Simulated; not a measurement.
# N4Sn4Ca12, PBE: a self-consistent calculation at fixed positions

Program: an electronic-structure code (development build), plane waves with its own PAW datasets. The cell is disordered. It was generated, and needn't be a real material.

## Input

Lengths are in Å, energies in eV and positions fractional. Keys for the starting density, mixing and convergence are left out.

```yaml
crystal:
  lattice:
    - [7.949374, 0.307511, 1.889434]
    - [-0.520059, 7.750797, 0.301448]
    - [-0.21076, -1.387994, 8.204439]
  atoms:
    - { symbol: "N", position: [0.677035, 0.462164, 0.776709] }
    - { symbol: "N", position: [0.096885, 0.566804, 0.081818] }
    - { symbol: "N", position: [0.684928, 0.94747, 0.308709] }
    - { symbol: "N", position: [0.424356, 0.53833, 0.163712] }
    - { symbol: Sn, position: [0.057506, 0.085414, 0.833641] }
    - { symbol: Sn, position: [0.606004, 0.83348, 0.692203] }
    - { symbol: Sn, position: [0.004638, 0.437192, 0.835586] }
    - { symbol: Sn, position: [0.791493, 0.618648, 0.228388] }
    - { symbol: Ca, position: [0.952277, 0.680409, 0.526489] }
    - { symbol: Ca, position: [0.622316, 0.172817, 0.906392] }
    - { symbol: Ca, position: [0.245945, 0.27304, 0.079044] }
    - { symbol: Ca, position: [0.16335, 0.320615, 0.478847] }
    - { symbol: Ca, position: [0.277392, 0.93213, 0.514364] }
    - { symbol: Ca, position: [0.25297, 0.731957, 0.839568] }
    - { symbol: Ca, position: [0.837497, 0.787498, 0.921902] }
    - { symbol: Ca, position: [0.846338, 0.234143, 0.183048] }
    - { symbol: Ca, position: [0.477477, 0.564765, 0.465116] }
    - { symbol: Ca, position: [0.05828, 0.892409, 0.207153] }
    - { symbol: Ca, position: [0.461752, 0.870698, 0.127717] }
    - { symbol: Ca, position: [0.830591, 0.100297, 0.536798] }
kpoints:
  mp_grid: { grid: [3, 3, 3], shift: [0.5, 0.5, 0.5] }
magnetization:
  spin_polarized: false
scf:
  occupations: { method: methfessel_paxton, width: 0.173 }
  lower_state_search: "off"
hamiltonian:
  pseudopotentials: { kind: paw }
  xc: pbe
basis:
  ecutwfc: 420
```

## Result

- Free energy: -47427.6482 eV per cell, -2371.3824 eV per atom (its zero depends on the PAW datasets)
- Energy extrapolated to zero smearing: -47427.6475 eV per cell
- Valence electrons: 196
- k-points at the start of the run: 14
- Spin: not polarised

Electrons near each atom are the smooth valence density's integral over a sphere (radii in Å: N 1.02, Sn 1.40, Ca 1.40). The spheres may overlap, only waves up to 11 Å⁻¹ are summed, and the values aren't ionic charges.

| Atom | Electrons |
|---|---|
| N 1 | 4.31 |
| N 2 | 4.49 |
| N 3 | 4.43 |
| N 4 | 4.37 |
| Sn 5 | 12.45 |
| Sn 6 | 12.41 |
| Sn 7 | 12.30 |
| Sn 8 | 12.29 |
| Ca 9 | 8.52 |
| Ca 10 | 8.49 |
| Ca 11 | 8.50 |
| Ca 12 | 8.51 |
| Ca 13 | 8.52 |
| Ca 14 | 8.54 |
| Ca 15 | 8.61 |
| Ca 16 | 8.51 |
| Ca 17 | 8.49 |
| Ca 18 | 8.58 |
| Ca 19 | 8.48 |
| Ca 20 | 8.52 |

Long-wave Fourier components of the smooth valence density, as its integral over the cell times exp(-iG·r), in electrons:

| h k l | d, Å | Re | Im |
|---|---|---|---|
| 0 0 1 | 8.097 | 12.1 | 5.64 |
| 1 0 0 | 8.016 | 23.8 | 9.93 |
| 0 1 0 | 7.712 | 4.49 | 17.9 |
| 1 0 1 | 6.354 | 8.91 | 4.47 |
| 0 1 -1 | 5.970 | -4.84 | -14.7 |
| 1 1 0 | 5.576 | -11.3 | -13.9 |
| 1 -1 0 | 5.540 | 3.58 | 16.5 |
| 0 1 1 | 5.265 | -0.27 | -1.24 |
| 1 0 -1 | 5.209 | 6.47 | -6.10 |
| 1 -1 1 | 5.144 | -17.9 | -15.0 |
| 1 1 1 | 4.694 | -0.39 | 2.56 |
| 1 1 -1 | 4.497 | -8.17 | 5.62 |
| 1 -1 -1 | 4.156 | 0.70 | 4.13 |
| 0 0 2 | 4.048 | -5.48 | 0.31 |

This state isn't known to be the ground state.
